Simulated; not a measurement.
# Ru4Tm4Ge4, r2SCAN: a self-consistent calculation at fixed positions

Program: an electronic-structure code (development build), plane waves with its own PAW datasets. The cell is a known structure type with other elements put in, at an estimated volume. It was generated, and needn't be a real material.

## Input

Lengths are in Å, energies in eV and positions fractional. Keys for the starting density, mixing and convergence are left out.

```yaml
crystal:
  lattice:
    - [7.128609, 0.0, 0.0]
    - [0.0, 4.286377, 0.0]
    - [0.0, 0.0, 6.833063]
  atoms:
    - { symbol: Ru, position: [0.63935, 0.25, 0.42977] }
    - { symbol: Ru, position: [0.86065, 0.75, 0.92977] }
    - { symbol: Ru, position: [0.13935, 0.25, 0.07023] }
    - { symbol: Ru, position: [0.36065, 0.75, 0.57023] }
    - { symbol: Tm, position: [0.98464, 0.25, 0.6748] }
    - { symbol: Tm, position: [0.51536, 0.75, 0.1748] }
    - { symbol: Tm, position: [0.48464, 0.25, 0.8252] }
    - { symbol: Tm, position: [0.01536, 0.75, 0.3252] }
    - { symbol: Ge, position: [0.30369, 0.25, 0.39051] }
    - { symbol: Ge, position: [0.19631, 0.75, 0.89051] }
    - { symbol: Ge, position: [0.80369, 0.25, 0.10949] }
    - { symbol: Ge, position: [0.69631, 0.75, 0.60949] }
kpoints:
  mp_grid: { grid: [3, 4, 3], shift: [0.0, 0.0, 0.5] }
magnetization:
  spin_polarized: false
scf:
  occupations: { method: methfessel_paxton, width: 0.0218 }
hamiltonian:
  pseudopotentials: { kind: paw }
  xc: r2scan
basis:
  ecutwfc: 500
```

## Result

- Free energy: -92469.0070 eV per cell, -7705.7506 eV per atom (its zero depends on the PAW datasets)
- Energy extrapolated to zero smearing: -92469.0058 eV per cell
- Valence electrons: 212
- k-points at the start of the run: 19 (the crystal's symmetry wasn't imposed)
- Spin: not polarised

Electrons near each atom are the smooth valence density's integral over a sphere (radii in Å: Ru 1.40, Tm 1.40, Ge 1.40). The spheres may overlap, only waves up to 11 Å⁻¹ are summed, and the values aren't ionic charges.

| Atom | Electrons |
|---|---|
| Ru 1 | 15.45 |
| Ru 2 | 15.45 |
| Ru 3 | 15.45 |
| Ru 4 | 15.45 |
| Tm 5 | 21.04 |
| Tm 6 | 21.04 |
| Tm 7 | 21.04 |
| Tm 8 | 21.04 |
| Ge 9 | 13.44 |
| Ge 10 | 13.44 |
| Ge 11 | 13.44 |
| Ge 12 | 13.44 |

Long-wave Fourier components of the smooth valence density, as its integral over the cell times exp(-iG·r), in electrons:

| h k l | d, Å | Re | Im |
|---|---|---|---|
| 1 0 1 | 4.933 | 7.51 | 0.00 |
| 1 0 -1 | 4.933 | 7.51 | 0.00 |
| 0 1 1 | 3.631 | 15.5 | 0.00 |
| 0 1 -1 | 3.631 | -15.5 | 0.00 |
| 2 0 0 | 3.564 | 26.4 | 0.00 |
| 0 0 2 | 3.417 | -4.24 | 0.00 |
| 1 1 1 | 3.236 | -2.23 | 0.01 |
| 1 1 -1 | 3.236 | -2.23 | -0.01 |
| 1 -1 1 | 3.236 | 2.23 | 0.01 |
| 1 -1 -1 | 3.236 | 2.23 | -0.01 |
| 2 0 1 | 3.160 | -12.3 | 0.00 |
| 2 0 -1 | 3.160 | 12.3 | 0.00 |
| 1 0 2 | 3.081 | 17.9 | 0.00 |
| 1 0 -2 | 3.081 | -17.9 | 0.00 |

This state isn't known to be the ground state.
